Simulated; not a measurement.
# Cl2Ti, a composed functional: a self-consistent calculation at fixed positions

Program: an electronic-structure code (development build), plane waves with its own PAW datasets. The cell is a known structure type with other elements put in, at an estimated volume. It was generated, and needn't be a real material.

## Input

Lengths are in Å, energies in eV and positions fractional. Keys for the starting density, mixing and convergence are left out.

```yaml
crystal:
  lattice:
    - [3.516294, 0.0, 0.0]
    - [-1.758147, 3.045203, 0.0]
    - [0.0, 0.0, 6.290377]
  atoms:
    - { symbol: Cl, position: [0.3333, 0.6667, 0.25] }
    - { symbol: Cl, position: [0.6667, 0.3333, 0.75] }
    - { symbol: Ti, position: [0.0, 0.0, 0.0] }
kpoints:
  mp_grid: { grid: [4, 4, 2], shift: [0, 0, 0] }
magnetization:
  spin_polarized: false
scf:
  occupations: { method: fermi_dirac, width: 0.0654 }
hamiltonian:
  pseudopotentials: { kind: paw }
  xc: { exchange: pbe, correlation: pbe, exx: { coeff: 0.132 } }
basis:
  ecutwfc: 420
```

## Result

The hybrid ran on the mesh above. Its free energy and density were then corrected to a 6×6×3 mesh, by adding the change that a PBE run showed between the two meshes.

- Free energy: -4663.2529 eV per cell, -1554.4176 eV per atom (its zero depends on the PAW datasets)
- Valence electrons: 26
- k-points at the start of the run: 14
- Spin: not polarised

Electrons near each atom are the smooth valence density's integral over a sphere (radii in Å: Cl 1.28, Ti 1.40). The spheres may overlap, only waves up to 11 Å⁻¹ are summed, and the values aren't ionic charges.

| Atom | Electrons |
|---|---|
| Cl 1 | 6.25 |
| Cl 2 | 6.25 |
| Ti 3 | 10.68 |

Long-wave Fourier components of the smooth valence density, as its integral over the cell times exp(-iG·r), in electrons:

| h k l | d, Å | Re | Im |
|---|---|---|---|
| 0 0 1 | 6.290 | 10.4 | 0.00 |
| 0 0 2 | 3.145 | 0.09 | 0.00 |
| 1 0 0 | 3.045 | 3.75 | 0.00 |
| 0 1 0 | 3.045 | 3.75 | 0.00 |
| 1 -1 0 | 3.045 | 3.74 | 0.00 |
| 0 1 1 | 2.741 | 11.9 | 0.00 |
| 0 1 -1 | 2.741 | 1.46 | 0.00 |
| 1 0 1 | 2.741 | 1.46 | 0.00 |
| 1 0 -1 | 2.741 | 11.9 | 0.00 |
| 1 -1 1 | 2.741 | 12.0 | 0.00 |
| 1 -1 -1 | 2.741 | 1.45 | 0.00 |
| 0 1 2 | 2.188 | 7.30 | 0.00 |
| 0 1 -2 | 2.188 | 7.23 | 0.00 |
| 1 0 2 | 2.188 | 7.23 | 0.00 |

A later search on this cell and these settings reached a state 23 meV per atom lower, so the state above isn't the ground state.
